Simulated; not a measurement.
# FeMg2, r2SCAN: a self-consistent calculation at fixed positions

Program: an electronic-structure code (development build), plane waves with its own PAW datasets. The cell is a known structure type with other elements put in, at an estimated volume. It was generated, and needn't be a real material.

## Input

Lengths are in Å, energies in eV and positions fractional. Keys for the starting density, mixing and convergence are left out.

```yaml
crystal:
  lattice:
    - [3.18575, 0.0, 0.0]
    - [-1.592875, 2.758944, 0.0]
    - [0.0, 0.0, 5.25334]
  atoms:
    - { symbol: Fe, position: [0.0, 0.0, 0.0] }
    - { symbol: Mg, position: [0.6667, 0.3333, 0.2381] }
    - { symbol: Mg, position: [0.3333, 0.6667, 0.7619] }
kpoints:
  mp_grid: { grid: [6, 6, 4], shift: [0.0, 0.0, 0.0] }
magnetization:
  spin_polarized: false
scf:
  occupations: { method: fermi_dirac }
  lower_state_search: "off"
hamiltonian:
  pseudopotentials: { kind: paw }
  xc: r2scan
basis:
  ecutwfc: 500
```

## Result

- Free energy: -8334.2140 eV per cell, -2778.0713 eV per atom (its zero depends on the PAW datasets)
- Energy extrapolated to zero smearing: -8334.1802 eV per cell
- Valence electrons: 36
- k-points at the start of the run: 47
- Spin: not polarised

Electrons near each atom are the smooth valence density's integral over a sphere (radii in Å: Fe 1.40, Mg 1.40). The spheres may overlap, only waves up to 11 Å⁻¹ are summed, and the values aren't ionic charges.

| Atom | Electrons |
|---|---|
| Fe 1 | 16.17 |
| Mg 2 | 9.60 |
| Mg 3 | 9.60 |

Long-wave Fourier components of the smooth valence density, as its integral over the cell times exp(-iG·r), in electrons:

| h k l | d, Å | Re | Im |
|---|---|---|---|
| 0 0 1 | 5.253 | 15.7 | 0.00 |
| 0 1 0 | 2.759 | 4.21 | 0.00 |
| 1 0 0 | 2.759 | 4.21 | 0.00 |
| 1 -1 0 | 2.759 | 4.20 | 0.00 |
| 0 0 2 | 2.627 | -2.70 | 0.00 |
| 0 1 1 | 2.443 | -1.57 | 0.00 |
| 0 1 -1 | 2.443 | 20.5 | 0.00 |
| 1 0 1 | 2.443 | 20.5 | 0.00 |
| 1 0 -1 | 2.443 | -1.57 | 0.00 |
| 1 -1 1 | 2.443 | -1.57 | 0.00 |
| 1 -1 -1 | 2.443 | 20.5 | 0.00 |
| 0 1 2 | 1.902 | 12.1 | 0.00 |
| 0 1 -2 | 1.902 | 15.0 | 0.00 |
| 1 0 2 | 1.902 | 15.0 | 0.00 |

This state isn't known to be the ground state.
